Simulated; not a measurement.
# ReBa2O6Ca, a composed functional: a self-consistent calculation at fixed positions

Program: an electronic-structure code (development build), plane waves with its own PAW datasets. The cell is strained, with displaced atoms. It was generated, and needn't be a real material.

## Input

Lengths are in Å, energies in eV and positions fractional. Keys for the starting density, mixing and convergence are left out.

```yaml
crystal:
  lattice:
    - [0.002178, 5.985997, -0.003157]
    - [5.978184, 0.002178, -0.002721]
    - [2.992113, 2.996329, -4.248111]
  atoms:
    - { symbol: Re, position: [0.947264, 0.99252, 0.048555] }
    - { symbol: Ba, position: [0.796478, 0.272701, 0.473231] }
    - { symbol: Ba, position: [0.211667, 0.74213, 0.534249] }
    - { symbol: O, position: [0.27958, 0.207469, 0.963803] }
    - { symbol: O, position: [0.219644, 0.756815, 0.969238] }
    - { symbol: O, position: [0.78678, 0.795403, 0.985595] }
    - { symbol: O, position: [0.815639, 0.260499, 0.974613] }
    - { symbol: O, position: [0.230861, 0.222251, 0.55217] }
    - { symbol: O, position: [0.803187, 0.744384, 0.457337] }
    - { symbol: Ca, position: [0.498823, 0.460628, 0.022858] }
kpoints:
  mp_grid: { grid: [2, 2, 3], shift: [0, 0, 0] }
magnetization:
  spin_polarized: false
scf:
  occupations: { method: fermi_dirac }
hamiltonian:
  pseudopotentials: { kind: paw }
  xc: { preset: r2scan0, exx: 0.133 }
basis:
  ecutwfc: 500
```

## Result

The hybrid ran on the mesh above. Its free energy and density were then corrected to a 4×4×4 mesh, by adding the change that an r2SCAN run showed between the two meshes.

- Free energy: -28048.1824 eV per cell, -2804.8182 eV per atom (its zero depends on the PAW datasets)
- Valence electrons: 81
- k-points at the start of the run: 8
- Spin: not polarised

Electrons near each atom are the smooth valence density's integral over a sphere (radii in Å: Re 1.40, Ba 1.40, O 0.95, Ca 1.40). The spheres may overlap, only waves up to 11 Å⁻¹ are summed, and the values aren't ionic charges.

| Atom | Electrons |
|---|---|
| Re 1 | 14.93 |
| Ba 2 | 7.35 |
| Ba 3 | 7.36 |
| O 4 | 5.68 |
| O 5 | 5.66 |
| O 6 | 5.80 |
| O 7 | 5.91 |
| O 8 | 5.68 |
| O 9 | 5.83 |
| Ca 10 | 8.66 |

Long-wave Fourier components of the smooth valence density, as the integral over the cell of the density times exp(-iG·r), in electrons:

| h k l | d, Å | Re | Im |
|---|---|---|---|
| 1 0 1 | 4.895 | 8.05 | 1.32 |
| 0 1 1 | 4.890 | 8.03 | -2.61 |
| 1 0 0 | 4.890 | 12.3 | 2.38 |
| 0 1 0 | 4.886 | 6.36 | -1.23 |
| 0 0 1 | 4.245 | 16.9 | -0.03 |
| 1 1 1 | 4.231 | 17.4 | 2.98 |
| 1 -1 0 | 4.228 | 16.3 | -2.67 |
| 1 1 2 | 2.999 | 11.6 | -1.47 |
| 1 -1 1 | 2.996 | 11.6 | -1.56 |
| 1 -1 -1 | 2.996 | 9.94 | 4.69 |
| 1 1 0 | 2.995 | 10.5 | 4.40 |
| 2 0 1 | 2.993 | 12.0 | 2.08 |
| 0 2 1 | 2.989 | 12.2 | -0.59 |
| 1 0 2 | 2.560 | 2.10 | 0.73 |

This state isn't known to be the ground state.
